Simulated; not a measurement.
# Bi4Pb2CdB9, a composed functional: a self-consistent calculation at fixed positions

Program: an electronic-structure code (development build), plane waves with its own PAW datasets. The cell is a known structure type with other elements put in, at an estimated volume. It was generated, and needn't be a real material.

## Input

Lengths are in Å, energies in eV and positions fractional. Keys for the starting density, mixing and convergence are left out.

```yaml
crystal:
  lattice:
    - [0.0, 3.521861, 0.0]
    - [5.775817, -1.760931, 0.0]
    - [2.280368, 0.0, -13.106442]
  atoms:
    - { symbol: Bi, position: [0.74841, 0.49682, 0.87418] }
    - { symbol: Bi, position: [0.25159, 0.50318, 0.12582] }
    - { symbol: Bi, position: [0.34673, 0.69346, 0.56472] }
    - { symbol: Bi, position: [0.65327, 0.30654, 0.43528] }
    - { symbol: Pb, position: [0.04613, 0.09226, 0.68288] }
    - { symbol: Pb, position: [0.95387, 0.90774, 0.31712] }
    - { symbol: Cd, position: [0.0, 0.0, 0.0] }
    - { symbol: B, position: [0.6358, 0.2716, 0.0361] }
    - { symbol: B, position: [0.3642, 0.7284, 0.9639] }
    - { symbol: B, position: [0.1138, 0.2276, 0.844] }
    - { symbol: B, position: [0.8862, 0.7724, 0.156] }
    - { symbol: B, position: [0.0, 0.0, 0.5] }
    - { symbol: B, position: [0.7064, 0.4128, 0.6146] }
    - { symbol: B, position: [0.2936, 0.5872, 0.3854] }
    - { symbol: B, position: [0.4085, 0.817, 0.7266] }
    - { symbol: B, position: [0.5915, 0.183, 0.2734] }
kpoints:
  mp_grid: { grid: [5, 3, 2], shift: [0.0, 0.0, 0.0] }
magnetization:
  spin_polarized: false
scf:
  occupations: { method: fermi_dirac }
  lower_state_search: "off"
hamiltonian:
  pseudopotentials: { kind: paw }
  xc: { exchange: { pbe: 0.59, rpw86: 0.41 }, correlation: pbe }
basis:
  ecutwfc: 420
```

## Result

- Free energy: -83267.5596 eV per cell, -5204.2225 eV per atom (its zero depends on the PAW datasets)
- Energy extrapolated to zero smearing: -83267.4368 eV per cell
- Valence electrons: 135
- k-points at the start of the run: 16
- Spin: not polarised

Electrons near each atom are the smooth valence density's integral over a sphere (radii in Å: Bi 1.40, Pb 1.40, Cd 1.40, B 1.15). The spheres may overlap, only waves up to 11 Å⁻¹ are summed, and the values aren't ionic charges.

| Atom | Electrons |
|---|---|
| Bi 1 | 12.97 |
| Bi 2 | 12.97 |
| Bi 3 | 13.06 |
| Bi 4 | 13.06 |
| Pb 5 | 12.24 |
| Pb 6 | 12.24 |
| Cd 7 | 19.04 |
| B 8 | 2.48 |
| B 9 | 2.48 |
| B 10 | 2.55 |
| B 11 | 2.55 |
| B 12 | 2.57 |
| B 13 | 2.55 |
| B 14 | 2.55 |
| B 15 | 2.48 |
| B 16 | 2.48 |

Long-wave Fourier components of the smooth valence density, as its integral over the cell times exp(-iG·r), in electrons:

| h k l | d, Å | Re | Im |
|---|---|---|---|
| 0 0 1 | 13.106 | 3.09 | 0.00 |
| 0 0 2 | 6.553 | 20.5 | 0.00 |
| 0 1 0 | 5.690 | 4.24 | 0.00 |
| 0 1 1 | 5.581 | 3.58 | 0.00 |
| 0 1 -1 | 4.921 | -1.80 | 0.00 |
| 0 1 2 | 4.715 | 7.22 | 0.00 |
| 0 0 3 | 4.369 | 13.8 | 0.00 |
| 0 1 -2 | 3.973 | -7.36 | 0.00 |
| 0 1 3 | 3.794 | 25.6 | 0.00 |
| 1 0 0 | 3.364 | 18.6 | 0.00 |
| 1 -1 0 | 3.364 | 18.6 | 0.00 |
| 1 0 1 | 3.299 | 15.1 | 0.00 |
| 1 -1 -1 | 3.299 | 15.1 | 0.00 |
| 0 0 4 | 3.277 | -5.06 | 0.00 |

This state isn't known to be the ground state.
